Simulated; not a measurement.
# Bi2Na2Ti2O, LDA: a self-consistent calculation at fixed positions

Program: an electronic-structure code (development build), plane waves with its own PAW datasets. The cell is a known structure type with other elements put in, then strained and with its atoms displaced. It was generated, and needn't be a real material.

## Input

Lengths are in Å, energies in eV and positions fractional. Keys for the starting density, mixing and convergence are left out.

```yaml
crystal:
  lattice:
    - [0.026581, 4.322257, 0.010558]
    - [4.263199, 0.026581, 0.022503]
    - [2.100027, 2.15337, -8.508672]
  atoms:
    - { symbol: Bi, position: [0.124173, 0.12308, 0.755706] }
    - { symbol: Bi, position: [0.866263, 0.871531, 0.238968] }
    - { symbol: Na, position: [0.30422, 0.322025, 0.371059] }
    - { symbol: Na, position: [0.675636, 0.681502, 0.636221] }
    - { symbol: Ti, position: [0.497049, 0.023211, 0.995599] }
    - { symbol: Ti, position: [0.996989, 0.516651, 0.99528] }
    - { symbol: O, position: [0.498635, 0.501787, 0.9981] }
kpoints:
  mp_grid: { grid: [4, 4, 2], shift: [0.5, 0.5, 0.0] }
magnetization:
  spin_polarized: false
scf:
  occupations: { method: fermi_dirac, width: 0.0274 }
  lower_state_search: "off"
hamiltonian:
  pseudopotentials: { kind: paw }
  xc: lda
basis:
  ecutwfc: 420
```

## Result

- Free energy: -32565.1378 eV per cell, -4652.1625 eV per atom (its zero depends on the PAW datasets)
- Energy extrapolated to zero smearing: -32565.1301 eV per cell
- Valence electrons: 78
- k-points at the start of the run: 16
- Spin: not polarised

Electrons near each atom are the smooth valence density's integral over a sphere (radii in Å: Bi 1.40, Na 1.40, Ti 1.40, O 0.95). The spheres may overlap, only waves up to 11 Å⁻¹ are summed, and the values aren't ionic charges.

| Atom | Electrons |
|---|---|
| Bi 1 | 13.05 |
| Bi 2 | 13.03 |
| Na 3 | 8.26 |
| Na 4 | 8.27 |
| Ti 5 | 10.92 |
| Ti 6 | 10.88 |
| O 7 | 5.62 |

Long-wave Fourier components of the smooth valence density, as its integral over the cell times exp(-iG·r), in electrons:

| h k l | d, Å | Re | Im |
|---|---|---|---|
| 0 0 1 | 8.525 | 18.0 | 0.99 |
| 0 0 2 | 4.262 | 0.47 | 0.51 |
| 1 0 0 | 4.194 | 3.64 | 0.03 |
| 1 0 1 | 4.185 | 4.76 | 0.42 |
| 0 1 0 | 4.146 | 3.31 | 0.01 |
| 0 1 1 | 4.125 | 4.85 | 0.33 |
| 1 0 -1 | 3.448 | -4.10 | 0.98 |
| 1 0 2 | 3.432 | -2.47 | -0.58 |
| 0 1 -1 | 3.427 | -3.62 | -0.05 |
| 0 1 2 | 3.393 | -2.87 | -1.72 |
| 1 1 1 | 3.054 | 19.3 | 2.62 |
| 1 -1 0 | 3.016 | 19.2 | -0.82 |
| 1 1 0 | 2.885 | -18.8 | 1.03 |
| 1 1 2 | 2.865 | -16.6 | 0.90 |

This state isn't known to be the ground state.
